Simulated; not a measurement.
# TbS2Rb, a composed functional: a self-consistent calculation at fixed positions

Program: an electronic-structure code (development build), plane waves with its own PAW datasets. The cell is strained, with displaced atoms. It was generated, and needn't be a real material.

## Input

Lengths are in Å, energies in eV and positions fractional. Keys for the starting density, mixing and convergence are left out.

```yaml
crystal:
  lattice:
    - [1.936328, 3.361156, -0.026146]
    - [-2.088438, 3.448977, -0.038627]
    - [-2.014411, 1.109043, 7.366876]
  atoms:
    - { symbol: Tb, position: [0.474703, 0.963696, 0.484699] }
    - { symbol: S, position: [0.251658, 0.566221, 0.683757] }
    - { symbol: S, position: [0.716037, 0.52516, 0.282098] }
    - { symbol: Rb, position: [0.987897, 0.969474, 0.999033] }
kpoints:
  mp_grid: { grid: [5, 5, 3], shift: [0.5, 0.5, 0.0] }
magnetization:
  spin_polarized: false
scf:
  occupations: { method: fermi_dirac }
  lower_state_search: "off"
hamiltonian:
  pseudopotentials: { kind: paw }
  xc: { exchange: slater, correlation: pbe }
basis:
  ecutwfc: 420
```

## Result

- Free energy: -14494.7346 eV per cell, -3623.6836 eV per atom (its zero depends on the PAW datasets)
- Energy extrapolated to zero smearing: -14494.3322 eV per cell
- Valence electrons: 40
- k-points at the start of the run: 38
- Spin: not polarised

Electrons near each atom are the smooth valence density's integral over a sphere (radii in Å: Tb 1.40, S 1.32, Rb 1.40). The spheres may overlap, only waves up to 11 Å⁻¹ are summed, and the values aren't ionic charges.

| Atom | Electrons |
|---|---|
| Tb 1 | 16.98 |
| S 2 | 5.33 |
| S 3 | 5.33 |
| Rb 4 | 7.50 |

Long-wave Fourier components of the smooth valence density, as its integral over the cell times exp(-iG·r), in electrons:

| h k l | d, Å | Re | Im |
|---|---|---|---|
| 0 0 1 | 7.383 | -12.6 | -1.95 |
| 0 0 2 | 3.691 | 12.6 | 1.37 |
| 0 1 1 | 3.479 | -6.12 | -3.35 |
| 0 1 0 | 3.378 | 10.9 | 5.60 |
| 1 1 0 | 3.372 | -5.50 | -3.81 |
| 1 0 0 | 3.356 | -8.34 | -1.69 |
| 1 0 -1 | 3.252 | 11.4 | 1.13 |
| 1 1 1 | 3.235 | 9.32 | 7.45 |
| 0 1 2 | 2.958 | 18.9 | 5.16 |
| 1 1 -1 | 2.923 | 18.8 | 3.03 |
| 1 0 1 | 2.890 | 19.5 | 4.19 |
| 0 1 -1 | 2.781 | -5.36 | -1.56 |
| 1 0 -2 | 2.702 | -4.24 | 0.24 |
| 1 1 2 | 2.674 | -3.91 | -4.81 |

This state isn't known to be the ground state.
